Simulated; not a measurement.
# O8As2B2, r2SCAN: a self-consistent calculation at fixed positions

Program: an electronic-structure code (development build), plane waves with its own PAW datasets. The cell is a slab in vacuum. It was generated, and needn't be a real material.

## Input

Lengths are in Å, energies in eV and positions fractional. Keys for the starting density, mixing and convergence are left out.

```yaml
crystal:
  lattice:
    - [4.554649, 0.0, 0.0]
    - [2.314628, -4.009781, 0.0]
    - [0.0, 0.0, 24.15689245]
  atoms:
    - { symbol: O, position: [0.360236, 0.02185, 0.35186645] }
    - { symbol: O, position: [0.10946, 0.57478, 0.51330929] }
    - { symbol: O, position: [0.459607, 0.993272, 0.4963103] }
    - { symbol: O, position: [0.158915, 0.602291, 0.64813355] }
    - { symbol: O, position: [0.653314, 0.409578, 0.46101148] }
    - { symbol: O, position: [0.334971, 0.956778, 0.62159954] }
    - { symbol: O, position: [0.916834, 0.701555, 0.40963751] }
    - { symbol: O, position: [0.632057, 0.304579, 0.56020925] }
    - { symbol: As, position: [0.814373, 0.614039, 0.47087559] }
    - { symbol: As, position: [0.490267, 0.212736, 0.62176866] }
    - { symbol: B, position: [0.739108, 0.726921, 0.35228574] }
    - { symbol: B, position: [0.467049, 0.302357, 0.50137976] }
kpoints:
  mp_grid: { grid: [5, 5, 1], shift: [0.0, 0.5, 0.0] }
magnetization:
  spin_polarized: false
scf:
  occupations: { method: gaussian, width: 0.1008 }
  lower_state_search: "off"
hamiltonian:
  pseudopotentials: { kind: paw }
  xc: r2scan
efield:
  axis: 3
  dipole_correction: true
basis:
  ecutwfc: 500
```

## Result

- Free energy: -14578.4108 eV per cell, -1214.8676 eV per atom (its zero depends on the PAW datasets)
- Energy extrapolated to zero smearing: -14578.3988 eV per cell
- Valence electrons: 84
- k-points at the start of the run: 13
- Spin: not polarised

Electrons near each atom are the smooth valence density's integral over a sphere (radii in Å: O 0.95, As 1.40, B 1.15). The spheres may overlap, only waves up to 11 Å⁻¹ are summed, and the values aren't ionic charges.

| Atom | Electrons |
|---|---|
| O 1 | 5.46 |
| O 2 | 5.96 |
| O 3 | 5.88 |
| O 4 | 5.48 |
| O 5 | 6.21 |
| O 6 | 5.62 |
| O 7 | 5.86 |
| O 8 | 5.79 |
| As 9 | 17.74 |
| As 10 | 15.39 |
| B 11 | 2.71 |
| B 12 | 4.39 |

Long-wave Fourier components of the smooth valence density, as the integral over the cell of the density times exp(-iG·r), in electrons:

| h k l | d, Å | Re | Im |
|---|---|---|---|
| 0 0 1 | 24.157 | -69.8 | 7.32 |
| 0 0 2 | 12.078 | 36.6 | -9.23 |
| 0 0 3 | 8.052 | -5.35 | 3.42 |
| 0 0 4 | 6.039 | -7.27 | 7.79 |
| 0 0 5 | 4.831 | -0.09 | -18.6 |
| 0 0 6 | 4.026 | 15.4 | 23.3 |
| 0 1 0 | 4.010 | -7.55 | 0.07 |
| 1 1 0 | 3.976 | -20.8 | 10.4 |
| 0 1 1 | 3.956 | 19.0 | -0.53 |
| 0 1 -1 | 3.956 | -0.39 | -0.87 |
| 1 0 0 | 3.945 | -14.7 | 3.98 |
| 1 1 1 | 3.924 | 5.35 | -2.06 |
| 1 1 -1 | 3.924 | 28.8 | -13.3 |
| 1 0 1 | 3.893 | 19.0 | -15.0 |

This state isn't known to be the ground state.
